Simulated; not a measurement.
# Sn5Hf5Pd5, a composed functional: a self-consistent calculation at fixed positions

Program: an electronic-structure code (development build), plane waves with its own PAW datasets. The cell is a slab in vacuum. It was generated, and needn't be a real material.

## Input

Lengths are in Å, energies in eV and positions fractional. Keys for the starting density, mixing and convergence are left out.

```yaml
crystal:
  lattice:
    - [4.424619, 0.0, 0.0]
    - [2.195396, 3.824852, 0.0]
    - [0.0, 0.0, 27.518959]
  atoms:
    - { symbol: Sn, position: [0.605976, 0.628946, 0.053275] }
    - { symbol: Sn, position: [0.947148, 0.993317, 0.18091] }
    - { symbol: Sn, position: [0.304333, 0.283075, 0.311289] }
    - { symbol: Sn, position: [0.62962, 0.616584, 0.449935] }
    - { symbol: Sn, position: [0.950173, 0.961435, 0.574572] }
    - { symbol: Hf, position: [0.283473, 0.292305, 0.115917] }
    - { symbol: Hf, position: [0.627834, 0.615497, 0.247568] }
    - { symbol: Hf, position: [0.95768, 0.960378, 0.378949] }
    - { symbol: Hf, position: [0.308309, 0.28128, 0.514353] }
    - { symbol: Hf, position: [0.624871, 0.634208, 0.636723] }
    - { symbol: Pd, position: [0.326726, 0.269474, 0.020909] }
    - { symbol: Pd, position: [0.625683, 0.692686, 0.152823] }
    - { symbol: Pd, position: [0.92316, 0.966156, 0.279699] }
    - { symbol: Pd, position: [0.260373, 0.281748, 0.411939] }
    - { symbol: Pd, position: [0.63123, 0.583585, 0.542477] }
kpoints:
  mp_grid: { grid: [5, 5, 1], shift: [0.5, 0.5, 0.0] }
magnetization:
  spin_polarized: false
scf:
  occupations: { method: fermi_dirac }
  lower_state_search: "off"
hamiltonian:
  pseudopotentials: { kind: paw }
  xc:
    exchange: { pbe: { weight: 1.0, kappa: 0.897, mu: 0.275 } }
    correlation: lda
basis:
  ecutwfc: 420
```

## Result

- Free energy: -145412.1245 eV per cell, -9694.1416 eV per atom (its zero depends on the PAW datasets)
- Energy extrapolated to zero smearing: -145412.0123 eV per cell
- Valence electrons: 290
- k-points at the start of the run: 13
- Spin: not polarised

Electrons near each atom are the smooth valence density's integral over a sphere (radii in Å: Sn 1.40, Hf 1.40, Pd 1.40). The spheres may overlap, only waves up to 11 Å⁻¹ are summed, and the values aren't ionic charges.

| Atom | Electrons |
|---|---|
| Sn 1 | 12.41 |
| Sn 2 | 12.61 |
| Sn 3 | 12.58 |
| Sn 4 | 12.56 |
| Sn 5 | 12.59 |
| Hf 6 | 24.06 |
| Hf 7 | 24.06 |
| Hf 8 | 23.99 |
| Hf 9 | 24.09 |
| Hf 10 | 23.75 |
| Pd 11 | 17.33 |
| Pd 12 | 17.82 |
| Pd 13 | 17.78 |
| Pd 14 | 17.68 |
| Pd 15 | 17.91 |

Long-wave Fourier components of the smooth valence density, as its integral over the cell times exp(-iG·r), in electrons:

| h k l | d, Å | Re | Im |
|---|---|---|---|
| 0 0 1 | 27.519 | -61.3 | -106 |
| 0 0 2 | 13.759 | 28.8 | -50.4 |
| 0 0 3 | 9.173 | -7.68 | 4.38 |
| 0 0 4 | 6.880 | -10.4 | -25.5 |
| 0 0 5 | 5.504 | 6.47 | -6.71 |
| 0 0 6 | 4.587 | -4.09 | -2.33 |
| 0 0 7 | 3.931 | 19.1 | 35.1 |
| 1 0 0 | 3.837 | -33.0 | 6.00 |
| 0 1 0 | 3.825 | -22.1 | -3.51 |
| 1 1 0 | 3.823 | -23.9 | -21.4 |
| 1 0 1 | 3.801 | -13.2 | -22.7 |
| 1 0 -1 | 3.801 | -5.44 | -3.66 |
| 0 1 1 | 3.788 | -9.83 | -21.5 |
| 0 1 -1 | 3.788 | 6.26 | 6.64 |

This state isn't known to be the ground state.
